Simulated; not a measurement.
# Zn2H2N4, PBE: a self-consistent calculation at fixed positions

Program: an electronic-structure code (development build), plane waves with its own PAW datasets. The cell is a known structure type with other elements put in, then strained and with its atoms displaced. It was generated, and needn't be a real material.

## Input

Lengths are in Å, energies in eV and positions fractional. Keys for the starting density, mixing and convergence are left out.

```yaml
crystal:
  lattice:
    - [2.655179, 0.060828, -0.033742]
    - [-1.274906, 2.224122, -0.030609]
    - [-0.122297, -0.198713, 9.656485]
  atoms:
    - { symbol: Zn, position: [0.031968, 0.014022, 0.999736] }
    - { symbol: Zn, position: [0.009732, 0.969843, 0.498112] }
    - { symbol: H, position: [0.325781, 0.682255, 0.743135] }
    - { symbol: H, position: [0.67979, 0.328557, 0.266816] }
    - { symbol: "N", position: [0.318085, 0.641649, 0.140632] }
    - { symbol: "N", position: [0.659536, 0.340612, 0.652624] }
    - { symbol: "N", position: [0.345228, 0.681613, 0.357906] }
    - { symbol: "N", position: [0.690819, 0.360171, 0.861806] }
kpoints:
  mp_grid: { grid: [8, 8, 2], shift: [0.5, 0.5, 0.5] }
magnetization:
  spin_polarized: false
scf:
  occupations: { method: fermi_dirac }
  lower_state_search: "off"
hamiltonian:
  pseudopotentials: { kind: paw }
  xc: pbe
basis:
  ecutwfc: 420
```

## Result

- Free energy: -8190.7015 eV per cell, -1023.8377 eV per atom (its zero depends on the PAW datasets)
- Energy extrapolated to zero smearing: -8190.6357 eV per cell
- Valence electrons: 46
- k-points at the start of the run: 64
- Spin: not polarised

Electrons near each atom are the smooth valence density's integral over a sphere (radii in Å: Zn 1.40, H 0.66, N 1.02). The spheres may overlap, only waves up to 11 Å⁻¹ are summed, and the values aren't ionic charges.

| Atom | Electrons |
|---|---|
| Zn 1 | 12.58 |
| Zn 2 | 12.28 |
| H 3 | 0.44 |
| H 4 | 0.42 |
| N 5 | 4.61 |
| N 6 | 4.59 |
| N 7 | 4.67 |
| N 8 | 4.64 |

Long-wave Fourier components of the smooth valence density, as its integral over the cell times exp(-iG·r), in electrons:

| h k l | d, Å | Re | Im |
|---|---|---|---|
| 0 0 1 | 9.648 | 0.24 | 0.03 |
| 0 0 2 | 4.824 | 14.9 | 0.56 |
| 0 0 3 | 3.216 | 0.69 | -0.80 |
| 0 0 4 | 2.412 | 5.78 | 1.07 |
| 1 0 0 | 2.332 | 9.15 | -1.80 |
| 1 0 -1 | 2.289 | 6.35 | -0.87 |
| 0 1 0 | 2.251 | 8.21 | 0.92 |
| 1 0 1 | 2.245 | -5.60 | -0.81 |
| 1 -1 0 | 2.241 | 8.82 | -2.57 |
| 0 1 -1 | 2.212 | -5.90 | -1.81 |
| 1 -1 1 | 2.183 | 5.90 | 0.91 |
| 1 -1 -1 | 2.183 | -5.64 | 0.90 |
| 0 1 1 | 2.173 | 4.85 | -2.40 |
| 1 0 -2 | 2.135 | 15.1 | -2.10 |

This state isn't known to be the ground state.
